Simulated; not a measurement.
# Ni, PBE +U: a self-consistent calculation at fixed positions

Program: an electronic-structure code (development build), plane waves with its own PAW datasets. The system is an isolated atom, molecule or cluster in a periodic box.

## Input

Lengths are in Å, energies in eV and positions fractional. Keys for the starting density, mixing and convergence are left out.

```yaml
crystal:
  lattice:
    - [9.815606, 0.0, 0.0]
    - [0.0, 10.659956, 0.0]
    - [0.0, 0.0, 8.514858]
  atoms:
    - { symbol: Ni, position: [0.710186, 0.142734, 0.656653] }
kpoints:
  mp_grid: { grid: [1, 1, 1], shift: [0.0, 0.0, 0.0] }
magnetization:
  spin_polarized: false
scf:
  occupations: { method: fermi_dirac }
  lower_state_search: "off"
hamiltonian:
  pseudopotentials: { kind: paw }
  xc: pbe
  hubbard:
    projectors: all-electron-ortho-atomic
    sites: [{ species: Ni, l: d, u_eff: 2.24 }]
basis:
  ecutwfc: 420
```

## Result

- Free energy: -5833.7362 eV per cell, -5833.7362 eV per atom (its zero depends on the PAW datasets)
- Energy extrapolated to zero smearing: -5833.5619 eV per cell
- Valence electrons: 18
- k-points at the start of the run: 1
- Spin: not polarised

Electrons near each atom are the smooth valence density's integral over a sphere (radii in Å: Ni 1.38). The spheres may overlap, only waves up to 11 Å⁻¹ are summed, and the values aren't ionic charges.

| Atom | Electrons |
|---|---|
| Ni 1 | 16.88 |

Eigenvalues of the Hubbard occupation matrices (for one spin):

- Ni 1 3d: 0.81 0.81 0.98 0.98 0.98

Long-wave Fourier components of the smooth valence density, as its integral over the cell times exp(-iG·r), in electrons:

| h k l | d, Å | Re | Im |
|---|---|---|---|
| 0 1 0 | 10.660 | 10.9 | -13.7 |
| 1 0 0 | 9.816 | -4.31 | 16.9 |
| 0 0 1 | 8.515 | -9.54 | 14.4 |
| 1 1 0 | 7.221 | 10.2 | 13.5 |
| 1 -1 0 | 7.221 | -15.5 | 6.98 |
| 0 1 1 | 6.653 | 5.13 | 16.0 |
| 0 1 -1 | 6.653 | -16.7 | -1.47 |
| 1 0 1 | 6.432 | -11.2 | -12.4 |
| 1 0 -1 | 6.432 | 15.8 | -5.52 |
| 1 1 1 | 5.507 | -16.3 | 0.98 |
| 1 1 -1 | 5.507 | 5.41 | -15.4 |
| 1 -1 1 | 5.507 | 2.65 | -16.1 |
| 1 -1 -1 | 5.507 | 13.8 | 8.69 |
| 0 2 0 | 5.330 | -3.59 | -15.9 |

This state isn't known to be the ground state.
